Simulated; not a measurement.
# N2As2Cd6, r2SCAN: a self-consistent calculation at fixed positions

Program: an electronic-structure code (development build), plane waves with its own PAW datasets. The cell is a known structure type with other elements put in, at an estimated volume. It was generated, and needn't be a real material.

## Input

Lengths are in Å, energies in eV and positions fractional. Keys for the starting density, mixing and convergence are left out.

```yaml
crystal:
  lattice:
    - [0.0, 6.283699, 0.0]
    - [6.283699, 0.0, 0.0]
    - [3.141849, 3.141849, -4.728014]
  atoms:
    - { symbol: "N", position: [0.0, 0.0, 0.0] }
    - { symbol: "N", position: [0.5, 0.5, 0.0] }
    - { symbol: As, position: [0.75, 0.25, 0.5] }
    - { symbol: As, position: [0.25, 0.75, 0.5] }
    - { symbol: Cd, position: [0.685, 0.185, 0.0] }
    - { symbol: Cd, position: [0.185, 0.315, 0.0] }
    - { symbol: Cd, position: [0.315, 0.815, 0.0] }
    - { symbol: Cd, position: [0.815, 0.685, 0.0] }
    - { symbol: Cd, position: [0.25, 0.25, 0.5] }
    - { symbol: Cd, position: [0.75, 0.75, 0.5] }
kpoints:
  mp_grid: { grid: [4, 4, 4], shift: [0.0, 0.0, 0.5] }
magnetization:
  spin_polarized: false
scf:
  occupations: { method: gaussian, width: 0.0562 }
  lower_state_search: "off"
hamiltonian:
  pseudopotentials: { kind: paw }
  xc: r2scan
basis:
  ecutwfc: 500
```

## Result

- Free energy: -60105.8347 eV per cell, -6010.5835 eV per atom (its zero depends on the PAW datasets)
- Energy extrapolated to zero smearing: -60105.8343 eV per cell
- Valence electrons: 160
- k-points at the start of the run: 11
- Spin: not polarised

Electrons near each atom are the smooth valence density's integral over a sphere (radii in Å: N 1.02, As 1.40, Cd 1.40). The spheres may overlap, only waves up to 11 Å⁻¹ are summed, and the values aren't ionic charges.

| Atom | Electrons |
|---|---|
| N 1 | 4.74 |
| N 2 | 4.74 |
| As 3 | 14.03 |
| As 4 | 14.03 |
| Cd 5 | 18.72 |
| Cd 6 | 18.72 |
| Cd 7 | 18.72 |
| Cd 8 | 18.72 |
| Cd 9 | 18.62 |
| Cd 10 | 18.62 |

Long-wave Fourier components of the smooth valence density, as its integral over the cell times exp(-iG·r), in electrons:

| h k l | d, Å | Re | Im |
|---|---|---|---|
| 0 0 1 | 4.728 | 16.8 | 0.00 |
| 1 1 1 | 4.443 | 6.26 | 0.00 |
| 1 -1 0 | 4.443 | 6.26 | 0.00 |
| 1 1 2 | 3.238 | -8.52 | 0.00 |
| 1 -1 1 | 3.238 | -8.52 | 0.00 |
| 1 -1 -1 | 3.238 | -8.52 | 0.00 |
| 1 1 0 | 3.238 | -8.52 | 0.00 |
| 0 2 1 | 3.142 | 17.8 | 0.00 |
| 2 0 1 | 3.142 | 17.8 | 0.00 |
| 1 2 2 | 2.694 | 33.4 | 0.00 |
| 2 1 2 | 2.694 | -33.4 | 0.00 |
| 1 2 1 | 2.694 | 33.4 | 0.00 |
| 1 -2 0 | 2.694 | -33.4 | 0.00 |
| 1 -2 -1 | 2.694 | -33.4 | 0.00 |

This state isn't known to be the ground state.
